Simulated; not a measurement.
# IrZr, PBE: a self-consistent calculation at fixed positions

Program: an electronic-structure code (development build), plane waves with its own PAW datasets. The cell is a known structure type with other elements put in, then strained and with its atoms displaced. It was generated, and needn't be a real material.

## Input

Lengths are in Å, energies in eV and positions fractional. Keys for the starting density, mixing and convergence are left out.

```yaml
crystal:
  lattice:
    - [3.3009, 0.033148, -0.003627]
    - [0.033148, 3.292474, -0.041043]
    - [-0.003627, -0.041043, 3.275293]
  atoms:
    - { symbol: Ir, position: [0.013865, 0.009737, 0.99341] }
    - { symbol: Zr, position: [0.44334, 0.536146, 0.466368] }
kpoints:
  mp_grid: { grid: [5, 6, 6], shift: [0.5, 0.0, 0.0] }
magnetization:
  spin_polarized: false
scf:
  occupations: { method: fermi_dirac }
  lower_state_search: "off"
hamiltonian:
  pseudopotentials: { kind: paw }
  xc: pbe
basis:
  ecutwfc: 420
```

## Result

- Free energy: -16120.5609 eV per cell, -8060.2805 eV per atom (its zero depends on the PAW datasets)
- Energy extrapolated to zero smearing: -16120.5366 eV per cell
- Valence electrons: 29
- k-points at the start of the run: 92
- Spin: not polarised

Electrons near each atom are the smooth valence density's integral over a sphere (radii in Å: Ir 1.40, Zr 1.40). The spheres may overlap, only waves up to 11 Å⁻¹ are summed, and the values aren't ionic charges.

| Atom | Electrons |
|---|---|
| Ir 1 | 16.10 |
| Zr 2 | 10.22 |

Long-wave Fourier components of the smooth valence density, as its integral over the cell times exp(-iG·r), in electrons:

| h k l | d, Å | Re | Im |
|---|---|---|---|
| 1 0 0 | 3.300 | 4.70 | -3.31 |
| 0 1 0 | 3.291 | 4.49 | 0.84 |
| 0 0 1 | 3.275 | 4.46 | -0.94 |
| 1 1 0 | 2.354 | 11.5 | -0.56 |
| 0 1 -1 | 2.351 | 11.2 | -2.53 |
| 1 0 -1 | 2.327 | 11.3 | -0.34 |
| 1 0 1 | 2.322 | 10.7 | 1.86 |
| 1 -1 0 | 2.307 | 10.6 | 2.04 |
| 0 1 1 | 2.293 | 11.1 | -0.20 |
| 1 1 -1 | 1.929 | 2.20 | -0.74 |
| 1 -1 1 | 1.901 | 3.06 | -1.94 |
| 1 1 1 | 1.894 | 2.34 | -1.47 |
| 1 -1 -1 | 1.872 | 2.33 | -1.32 |
| 2 0 0 | 1.650 | 5.15 | 0.61 |

This state isn't known to be the ground state.
